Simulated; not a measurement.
# S2KNiFe, a composed functional: a self-consistent calculation at fixed positions

Program: an electronic-structure code (development build), plane waves with its own PAW datasets. The cell is a crystal's, with a point defect. It was generated, and needn't be a real material.

## Input

Lengths are in Å, energies in eV and positions fractional. Keys for the starting density, mixing and convergence are left out.

```yaml
crystal:
  lattice:
    - [-0.013316, 3.789945, 0.065138]
    - [3.737196, -0.013316, -0.038964]
    - [1.927869, 1.7781, -6.644628]
  atoms:
    - { symbol: S, position: [0.32357, 0.335313, 0.300116] }
    - { symbol: S, position: [0.676155, 0.617453, 0.730527] }
    - { symbol: K, position: [0.991287, 0.989111, 0.002209] }
    - { symbol: Ni, position: [0.840108, 0.263932, 0.528516] }
    - { symbol: Fe, position: [0.240532, 0.735715, 0.474396] }
kpoints:
  mp_grid: { grid: [5, 5, 3], shift: [0.0, 0.0, 0.5] }
magnetization:
  spin_polarized: false
scf:
  occupations: { method: gaussian, width: 0.2949 }
  lower_state_search: "off"
hamiltonian:
  pseudopotentials: { kind: paw }
  xc: { exchange: { rpbe: 0.81, slater: 0.19 }, correlation: pbe }
basis:
  ecutwfc: 420
```

## Result

- Free energy: -13615.2608 eV per cell, -2723.0522 eV per atom (its zero depends on the PAW datasets)
- Energy extrapolated to zero smearing: -13615.1224 eV per cell
- Valence electrons: 55
- k-points at the start of the run: 38
- Spin: not polarised

Electrons near each atom are the smooth valence density's integral over a sphere (radii in Å: S 1.32, K 1.40, Ni 1.38, Fe 1.40). The spheres may overlap, only waves up to 11 Å⁻¹ are summed, and the values aren't ionic charges.

| Atom | Electrons |
|---|---|
| S 1 | 5.62 |
| S 2 | 5.39 |
| K 3 | 7.85 |
| Ni 4 | 18.06 |
| Fe 5 | 16.00 |

Long-wave Fourier components of the smooth valence density, as its integral over the cell times exp(-iG·r), in electrons:

| h k l | d, Å | Re | Im |
|---|---|---|---|
| 0 0 1 | 6.654 | -25.7 | 0.76 |
| 1 0 0 | 3.676 | 11.5 | 0.16 |
| 0 1 1 | 3.616 | 8.63 | 2.10 |
| 1 0 1 | 3.612 | -12.2 | 2.21 |
| 0 1 0 | 3.579 | -0.87 | -2.37 |
| 0 0 2 | 3.327 | 24.7 | -0.21 |
| 1 0 -1 | 2.930 | 5.73 | -0.41 |
| 0 1 2 | 2.887 | -1.11 | -1.83 |
| 1 0 2 | 2.834 | 23.0 | -2.86 |
| 0 1 -1 | 2.830 | 6.76 | 3.56 |
| 1 -1 0 | 2.669 | -13.5 | 5.56 |
| 1 1 1 | 2.652 | -10.1 | 6.91 |
| 1 -1 -1 | 2.510 | 24.4 | -5.50 |
| 1 1 0 | 2.471 | 22.3 | -5.65 |

This state isn't known to be the ground state.
